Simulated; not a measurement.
# Np2Os4, r2SCAN with spin-orbit coupling: a self-consistent calculation at fixed positions

Program: an electronic-structure code (development build), plane waves with its own PAW datasets. The cell matches entry 1522345 of the Crystallography Open Database, at 1.041 times its volume per atom.

## Input

Lengths are in Å, energies in eV and positions fractional. Keys for the starting density, mixing and convergence are left out.

```yaml
crystal:
  lattice:
    - [0.0, 3.814417, 3.814417]
    - [3.814417, 0.0, 3.814417]
    - [3.814417, 3.814417, 0.0]
  atoms:
    - { symbol: Np, position: [0.0, 0.0, 0.0] }
    - { symbol: Np, position: [0.25, 0.25, 0.25] }
    - { symbol: Os, position: [0.625, 0.625, 0.625] }
    - { symbol: Os, position: [0.125, 0.625, 0.625] }
    - { symbol: Os, position: [0.625, 0.625, 0.125] }
    - { symbol: Os, position: [0.625, 0.125, 0.625] }
kpoints:
  mp_grid: { grid: [4, 4, 4], shift: [0.0, 0.0, 0.0] }
magnetization:
  noncollinear: true
  spin_orbit: true
scf:
  occupations: { method: fermi_dirac, width: 0.0138 }
hamiltonian:
  pseudopotentials: { kind: paw_fr }
  xc: r2scan
basis:
  ecutwfc: 500
```

## Result

- Free energy: -74578.2673 eV per cell, -12429.7112 eV per atom (its zero depends on the PAW datasets)
- Energy extrapolated to zero smearing: -74578.2622 eV per cell
- Valence electrons: 94
- k-points at the start of the run: 8
- Spin: spinor wavefunctions, with every site's spin moment under 0.01 μB

Electrons near each atom are the smooth valence density's integral over a sphere (radii in Å: Np 1.40, Os 1.40). The spheres may overlap, only waves up to 11 Å⁻¹ are summed, and the values aren't ionic charges.

| Atom | Electrons |
|---|---|
| Np 1 | 12.05 |
| Np 2 | 12.05 |
| Os 3 | 14.97 |
| Os 4 | 14.97 |
| Os 5 | 14.97 |
| Os 6 | 14.97 |

Long-wave Fourier components of the smooth valence density, as the integral over the cell of the density times exp(-iG·r), in electrons:

| h k l | d, Å | Re | Im |
|---|---|---|---|
| 0 1 0 | 4.404 | -7.33 | 7.33 |
| 1 0 0 | 4.404 | -7.33 | 7.33 |
| 1 1 1 | 4.404 | -7.33 | -7.33 |
| 0 0 1 | 4.404 | -7.33 | 7.33 |
| 1 -1 0 | 2.697 | 10.7 | 0.00 |
| 0 1 -1 | 2.697 | 10.7 | 0.00 |
| 1 0 -1 | 2.697 | 10.7 | 0.00 |
| 1 2 1 | 2.697 | 10.7 | 0.00 |
| 2 1 1 | 2.697 | 10.7 | 0.00 |
| 1 1 2 | 2.697 | 10.7 | 0.00 |
| 0 2 1 | 2.300 | 13.1 | 13.1 |
| 1 1 -1 | 2.300 | 13.1 | -13.1 |
| 1 2 0 | 2.300 | 13.1 | 13.1 |
| 1 -1 1 | 2.300 | 13.1 | -13.1 |

A later search on this cell and these settings reached a state 328 meV per atom lower, so the state above isn't the ground state. An open f shell has many self-consistent states, and a run often ends in a higher one.
